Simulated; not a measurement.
# Zr3Cd2Si2Ru2Nd, PBE +U: a self-consistent calculation at fixed positions

Program: an electronic-structure code (development build), plane waves with its own PAW datasets. The cell is a stack of two films. It was generated, and needn't be a real material.

## Input

Lengths are in Å, energies in eV and positions fractional. Keys for the starting density, mixing and convergence are left out.

```yaml
crystal:
  lattice:
    - [6.800115, 0.053082, 0.022707]
    - [-0.04266, -5.412485, 0.012603]
    - [0.033161, -0.022901, 9.77982]
  atoms:
    - { symbol: Zr, position: [0.528837, 0.620323, 0.538196] }
    - { symbol: Cd, position: [0.529533, 0.155932, 0.178244] }
    - { symbol: Zr, position: [0.078328, 0.133749, 0.556442] }
    - { symbol: Cd, position: [0.495341, 0.15078, 0.530298] }
    - { symbol: Zr, position: [0.080252, 0.645758, 0.551876] }
    - { symbol: Si, position: [0.424132, 0.816831, 0.791994] }
    - { symbol: Si, position: [0.4435, 0.436375, 0.889019] }
    - { symbol: Ru, position: [0.709523, 0.0798, 0.868527] }
    - { symbol: Ru, position: [0.215729, 0.118277, 0.857401] }
    - { symbol: Nd, position: [0.976165, 0.650296, 0.846774] }
kpoints:
  mp_grid: { grid: [3, 4, 2], shift: [0.5, 0.5, 0.5] }
magnetization:
  spin_polarized: false
scf:
  occupations: { method: fermi_dirac, width: 0.0326 }
hamiltonian:
  pseudopotentials: { kind: paw }
  xc: pbe
  hubbard:
    projectors: all-electron-ortho-atomic
    sites: [{ species: Ru, l: d, u_eff: 1.45 }]
basis:
  ecutwfc: 420
```

## Result

- Free energy: -49405.8721 eV per cell, -4940.5872 eV per atom (its zero depends on the PAW datasets)
- Energy extrapolated to zero smearing: -49405.8066 eV per cell
- Valence electrons: 130
- k-points at the start of the run: 12
- Spin: not polarised

Electrons near each atom are the smooth valence density's integral over a sphere (radii in Å: Zr 1.40, Cd 1.40, Si 1.40, Ru 1.40, Nd 1.40). The spheres may overlap, only waves up to 11 Å⁻¹ are summed, and the values aren't ionic charges.

| Atom | Electrons |
|---|---|
| Zr 1 | 9.95 |
| Cd 2 | 18.52 |
| Zr 3 | 10.03 |
| Cd 4 | 18.89 |
| Zr 5 | 10.18 |
| Si 6 | 3.63 |
| Si 7 | 3.32 |
| Ru 8 | 14.81 |
| Ru 9 | 15.16 |
| Nd 10 | 11.51 |

Eigenvalues of the Hubbard occupation matrices (for one spin):

- Ru 8 4d: 0.68 0.72 0.78 0.78 0.85
- Ru 9 4d: 0.68 0.73 0.78 0.79 0.84

Long-wave Fourier components of the smooth valence density, as its integral over the cell times exp(-iG·r), in electrons:

| h k l | d, Å | Re | Im |
|---|---|---|---|
| 0 0 1 | 9.780 | -11.3 | 35.9 |
| 1 0 0 | 6.799 | -23.1 | -6.08 |
| 1 0 1 | 5.601 | 12.9 | 29.4 |
| 1 0 -1 | 5.565 | -0.93 | -10.7 |
| 0 1 0 | 5.412 | 28.1 | -27.6 |
| 0 0 2 | 4.890 | 17.5 | 3.95 |
| 0 1 1 | 4.745 | 1.18 | -1.40 |
| 0 1 -1 | 4.726 | 17.2 | -7.12 |
| 1 -1 0 | 4.267 | -15.6 | -25.9 |
| 1 1 0 | 4.202 | -18.5 | 28.4 |
| 1 0 2 | 3.983 | -5.68 | 12.7 |
| 1 0 -2 | 3.957 | -1.35 | -22.6 |
| 1 -1 1 | 3.912 | -7.25 | 10.1 |
| 1 -1 -1 | 3.910 | 1.37 | -6.20 |

This state isn't known to be the ground state.
